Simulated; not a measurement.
# N4C2GeCu, LDA: a self-consistent calculation at fixed positions

Program: an electronic-structure code (development build), plane waves with its own PAW datasets. The cell is a crystal's, with a point defect. It was generated, and needn't be a real material.

## Input

Lengths are in Å, energies in eV and positions fractional. Keys for the starting density, mixing and convergence are left out.

```yaml
crystal:
  lattice:
    - [3.082172, -0.006155, 0.002895]
    - [1.547441, -3.184203, -0.001843]
    - [-0.009094, -0.010011, -9.552042]
  atoms:
    - { symbol: "N", position: [0.396312, 0.24106, 0.615216] }
    - { symbol: "N", position: [0.598344, 0.773637, 0.116411] }
    - { symbol: "N", position: [0.598402, 0.760902, 0.37859] }
    - { symbol: "N", position: [0.377638, 0.221916, 0.877099] }
    - { symbol: C, position: [0.425492, 0.220176, 0.737654] }
    - { symbol: C, position: [0.62462, 0.769594, 0.250232] }
    - { symbol: Ge, position: [0.974929, 0.000807, 0.998375] }
    - { symbol: Cu, position: [0.988035, 0.009166, 0.502074] }
kpoints:
  mp_grid: { grid: [6, 6, 2], shift: [0.5, 0.5, 0.0] }
magnetization:
  spin_polarized: false
scf:
  occupations: { method: fermi_dirac }
  lower_state_search: "off"
hamiltonian:
  pseudopotentials: { kind: paw }
  xc: lda
total_charge: -2
basis:
  ecutwfc: 420
```

## Result

- Free energy: -12732.0553 eV per cell, -1591.5069 eV per atom (its zero depends on the PAW datasets)
- Energy extrapolated to zero smearing: -12732.0142 eV per cell
- Valence electrons: 63
- k-points at the start of the run: 36
- Spin: not polarised

Electrons near each atom are the smooth valence density's integral over a sphere (radii in Å: N 1.02, C 1.06, Ge 1.40, Cu 1.40). The spheres may overlap, only waves up to 11 Å⁻¹ are summed, and the values aren't ionic charges.

| Atom | Electrons |
|---|---|
| N 1 | 5.53 |
| N 2 | 5.38 |
| N 3 | 5.37 |
| N 4 | 5.26 |
| C 5 | 5.26 |
| C 6 | 5.23 |
| Ge 7 | 13.56 |
| Cu 8 | 19.02 |

Long-wave Fourier components of the smooth valence density, as its integral over the cell times exp(-iG·r), in electrons:

| h k l | d, Å | Re | Im |
|---|---|---|---|
| 0 0 1 | 9.552 | -5.43 | 0.36 |
| 0 0 2 | 4.776 | 23.9 | -0.58 |
| 0 0 3 | 3.184 | -4.57 | 0.92 |
| 0 1 0 | 3.181 | 27.2 | -0.88 |
| 0 1 1 | 3.020 | 9.20 | 1.64 |
| 0 1 -1 | 3.016 | -18.1 | 0.68 |
| 1 1 0 | 2.778 | 11.5 | 1.53 |
| 1 0 0 | 2.769 | 9.95 | 2.57 |
| 1 1 -1 | 2.668 | 3.44 | 0.24 |
| 1 1 1 | 2.667 | -13.9 | 0.93 |
| 1 0 -1 | 2.662 | -11.8 | 0.19 |
| 1 0 1 | 2.658 | 2.83 | 0.50 |
| 0 1 2 | 2.650 | 21.7 | -1.00 |
| 0 1 -2 | 2.645 | 22.6 | -0.75 |

This state isn't known to be the ground state.
